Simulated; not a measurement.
# Br4Rb2I2Pd, a composed functional: a self-consistent calculation at fixed positions

Program: an electronic-structure code (development build), plane waves with its own PAW datasets. The cell matches entry 1535202 of the Crystallography Open Database, at 1.037 times its volume per atom.

## Input

Lengths are in Å, energies in eV and positions fractional. Keys for the starting density, mixing and convergence are left out.

```yaml
crystal:
  lattice:
    - [-4.255851, 4.255851, 4.566061]
    - [4.255851, -4.255851, 4.566061]
    - [4.255851, 4.255851, -4.566061]
  atoms:
    - { symbol: Br, position: [0.2043, 0.2043, 0.4086] }
    - { symbol: Br, position: [0.2043, 0.7957, 0.0] }
    - { symbol: Br, position: [0.7957, 0.7957, 0.5914] }
    - { symbol: Br, position: [0.7957, 0.2043, 0.0] }
    - { symbol: Rb, position: [0.25, 0.75, 0.5] }
    - { symbol: Rb, position: [0.75, 0.25, 0.5] }
    - { symbol: I, position: [0.3473, 0.3473, 0.0] }
    - { symbol: I, position: [0.6527, 0.6527, 0.0] }
    - { symbol: Pd, position: [0.0, 0.0, 0.0] }
kpoints:
  mp_grid: { grid: [3, 3, 3], shift: [0.0, 0.0, 0.0] }
magnetization:
  spin_polarized: false
scf:
  occupations: { method: fermi_dirac, width: 0.0108 }
  lower_state_search: "off"
hamiltonian:
  pseudopotentials: { kind: paw }
  xc: { exchange: r2scan, correlation: pbe }
basis:
  ecutwfc: 500
```

## Result

- Free energy: -39775.1939 eV per cell, -4419.4660 eV per atom (its zero depends on the PAW datasets)
- Energy extrapolated to zero smearing: -39775.1939 eV per cell
- Valence electrons: 98
- k-points at the start of the run: 6
- Spin: not polarised

Electrons near each atom are the smooth valence density's integral over a sphere (radii in Å: Br 1.40, Rb 1.40, I 1.40, Pd 1.40). The spheres may overlap, only waves up to 11 Å⁻¹ are summed, and the values aren't ionic charges.

| Atom | Electrons |
|---|---|
| Br 1 | 6.13 |
| Br 2 | 6.13 |
| Br 3 | 6.13 |
| Br 4 | 6.13 |
| Rb 5 | 7.44 |
| Rb 6 | 7.44 |
| I 7 | 15.01 |
| I 8 | 15.01 |
| Pd 9 | 17.27 |

Long-wave Fourier components of the smooth valence density, as its integral over the cell times exp(-iG·r), in electrons:

| h k l | d, Å | Re | Im |
|---|---|---|---|
| 0 1 0 | 6.226 | 5.60 | 0.00 |
| 0 1 -1 | 6.226 | 5.60 | 0.00 |
| 1 0 0 | 6.226 | 5.60 | 0.00 |
| 1 0 -1 | 6.226 | 5.60 | 0.00 |
| 0 0 1 | 6.019 | 32.9 | 0.00 |
| 1 -1 0 | 6.019 | 32.9 | 0.00 |
| 1 1 -1 | 4.566 | 12.6 | 0.00 |
| 1 -1 1 | 4.256 | 35.8 | 0.00 |
| 1 -1 -1 | 4.256 | 35.8 | 0.00 |
| 0 2 -1 | 3.638 | 16.6 | 0.00 |
| 1 1 0 | 3.638 | 16.6 | 0.00 |
| 1 1 -2 | 3.638 | 16.6 | 0.00 |
| 2 0 -1 | 3.638 | 16.6 | 0.00 |
| 0 1 1 | 3.514 | -3.73 | 0.00 |

This state isn't known to be the ground state.
